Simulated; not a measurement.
# Tl2K2O2, PBEsol: a self-consistent calculation at fixed positions

Program: an electronic-structure code (development build), plane waves with its own PAW datasets. The cell matches entry 1528008 of the Crystallography Open Database, at 1.046 times its volume per atom.

## Input

Lengths are in Å, energies in eV and positions fractional. Keys for the starting density, mixing and convergence are left out.

```yaml
crystal:
  lattice:
    - [0.0, 3.67595, 0.0]
    - [6.532653, -1.837975, 0.0]
    - [1.812413, 0.0, -6.118604]
  atoms:
    - { symbol: Tl, position: [0.362, 0.724, 0.851] }
    - { symbol: Tl, position: [0.638, 0.276, 0.149] }
    - { symbol: K, position: [0.128, 0.256, 0.654] }
    - { symbol: K, position: [0.872, 0.744, 0.346] }
    - { symbol: O, position: [0.748, 0.496, 0.76] }
    - { symbol: O, position: [0.252, 0.504, 0.24] }
kpoints:
  mp_grid: { grid: [5, 3, 3], shift: [0.5, 0.5, 0.5] }
magnetization:
  spin_polarized: false
scf:
  occupations: { method: methfessel_paxton, width: 0.0458 }
  lower_state_search: "off"
hamiltonian:
  pseudopotentials: { kind: paw }
  xc: pbesol
basis:
  ecutwfc: 420
```

## Result

- Free energy: -26745.6712 eV per cell, -4457.6119 eV per atom (its zero depends on the PAW datasets)
- Energy extrapolated to zero smearing: -26745.6712 eV per cell
- Valence electrons: 56
- k-points at the start of the run: 23
- Spin: not polarised

Electrons near each atom are the smooth valence density's integral over a sphere (radii in Å: Tl 1.40, K 1.40, O 0.95). The spheres may overlap, only waves up to 11 Å⁻¹ are summed, and the values aren't ionic charges.

| Atom | Electrons |
|---|---|
| Tl 1 | 11.22 |
| Tl 2 | 11.22 |
| K 3 | 7.88 |
| K 4 | 7.88 |
| O 5 | 5.49 |
| O 6 | 5.49 |

Long-wave Fourier components of the smooth valence density, as its integral over the cell times exp(-iG·r), in electrons:

| h k l | d, Å | Re | Im |
|---|---|---|---|
| 0 1 0 | 6.264 | -15.7 | 0.00 |
| 0 0 1 | 6.119 | 5.09 | 0.00 |
| 0 1 1 | 5.172 | -6.62 | 0.00 |
| 0 1 -1 | 3.863 | 1.60 | 0.00 |
| 1 0 0 | 3.527 | -2.69 | 0.00 |
| 1 -1 0 | 3.527 | -2.69 | 0.00 |
| 0 2 1 | 3.178 | 0.70 | 0.00 |
| 1 0 1 | 3.167 | -3.96 | 0.00 |
| 1 -1 -1 | 3.167 | -3.96 | 0.00 |
| 0 2 0 | 3.132 | -14.9 | 0.00 |
| 0 1 2 | 3.121 | -13.4 | 0.00 |
| 0 0 2 | 3.059 | -17.2 | 0.00 |
| 1 0 -1 | 2.955 | -14.5 | 0.00 |
| 1 -1 1 | 2.955 | -14.5 | 0.00 |

This state isn't known to be the ground state.
